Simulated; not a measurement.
# LuMn6Ge6, PBE: a self-consistent calculation at fixed positions

Program: an electronic-structure code (development build), plane waves with its own PAW datasets. The cell matches entry 1006094 of the Crystallography Open Database, at 1.006 times its volume per atom.

## Input

Lengths are in Å, energies in eV and positions fractional. Keys for the starting density, mixing and convergence are left out.

```yaml
crystal:
  lattice:
    - [5.21045, 0.0, 0.0]
    - [-2.605225, 4.512386, 0.0]
    - [0.0, 0.0, 8.133905]
  atoms:
    - { symbol: Lu, position: [0.0, 0.0, 0.0] }
    - { symbol: Mn, position: [0.5, 0.0, 0.2486] }
    - { symbol: Mn, position: [0.5, 0.5, 0.2486] }
    - { symbol: Mn, position: [0.0, 0.5, 0.2486] }
    - { symbol: Mn, position: [0.0, 0.5, 0.7514] }
    - { symbol: Mn, position: [0.5, 0.5, 0.7514] }
    - { symbol: Mn, position: [0.5, 0.0, 0.7514] }
    - { symbol: Ge, position: [0.3333, 0.6667, 0.5] }
    - { symbol: Ge, position: [0.6666, 0.3333, 0.5] }
    - { symbol: Ge, position: [0.3333, 0.6667, 0.0] }
    - { symbol: Ge, position: [0.6666, 0.3333, 0.0] }
    - { symbol: Ge, position: [0.0, 0.0, 0.3404] }
    - { symbol: Ge, position: [0.0, 0.0, 0.6596] }
kpoints:
  mp_grid: { grid: [4, 4, 3], shift: [0.0, 0.0, 0.5] }
magnetization:
  spin_polarized: false
scf:
  occupations: { method: fermi_dirac }
  lower_state_search: "off"
hamiltonian:
  pseudopotentials: { kind: paw }
  xc: pbe
basis:
  ecutwfc: 420
```

## Result

- Free energy: -63897.4651 eV per cell, -4915.1896 eV per atom (its zero depends on the PAW datasets)
- Energy extrapolated to zero smearing: -63897.1005 eV per cell
- Valence electrons: 199
- k-points at the start of the run: 14
- Spin: not polarised

Electrons near each atom are the smooth valence density's integral over a sphere (radii in Å: Lu 1.40, Mn 1.40, Ge 1.40). The spheres may overlap, only waves up to 11 Å⁻¹ are summed, and the values aren't ionic charges.

| Atom | Electrons |
|---|---|
| Lu 1 | 22.95 |
| Mn 2 | 14.79 |
| Mn 3 | 14.79 |
| Mn 4 | 14.79 |
| Mn 5 | 14.79 |
| Mn 6 | 14.79 |
| Mn 7 | 14.79 |
| Ge 8 | 13.10 |
| Ge 9 | 13.10 |
| Ge 10 | 13.28 |
| Ge 11 | 13.28 |
| Ge 12 | 13.02 |
| Ge 13 | 13.02 |

Long-wave Fourier components of the smooth valence density, as its integral over the cell times exp(-iG·r), in electrons:

| h k l | d, Å | Re | Im |
|---|---|---|---|
| 0 0 1 | 8.134 | 10.1 | 0.00 |
| 0 1 0 | 4.512 | -4.52 | 0.00 |
| 1 0 0 | 4.512 | -4.53 | -0.01 |
| 1 -1 0 | 4.512 | -4.53 | -0.01 |
| 0 0 2 | 4.067 | -17.7 | 0.00 |
| 0 1 1 | 3.946 | 7.54 | 0.00 |
| 0 1 -1 | 3.946 | 7.54 | 0.00 |
| 1 0 1 | 3.946 | 7.54 | 0.00 |
| 1 0 -1 | 3.946 | 7.54 | 0.00 |
| 1 -1 1 | 3.946 | 7.54 | 0.00 |
| 1 -1 -1 | 3.946 | 7.54 | 0.00 |
| 0 1 2 | 3.021 | 10.6 | 0.00 |
| 0 1 -2 | 3.021 | 10.6 | 0.00 |
| 1 0 2 | 3.021 | 10.6 | -0.01 |

This state isn't known to be the ground state.
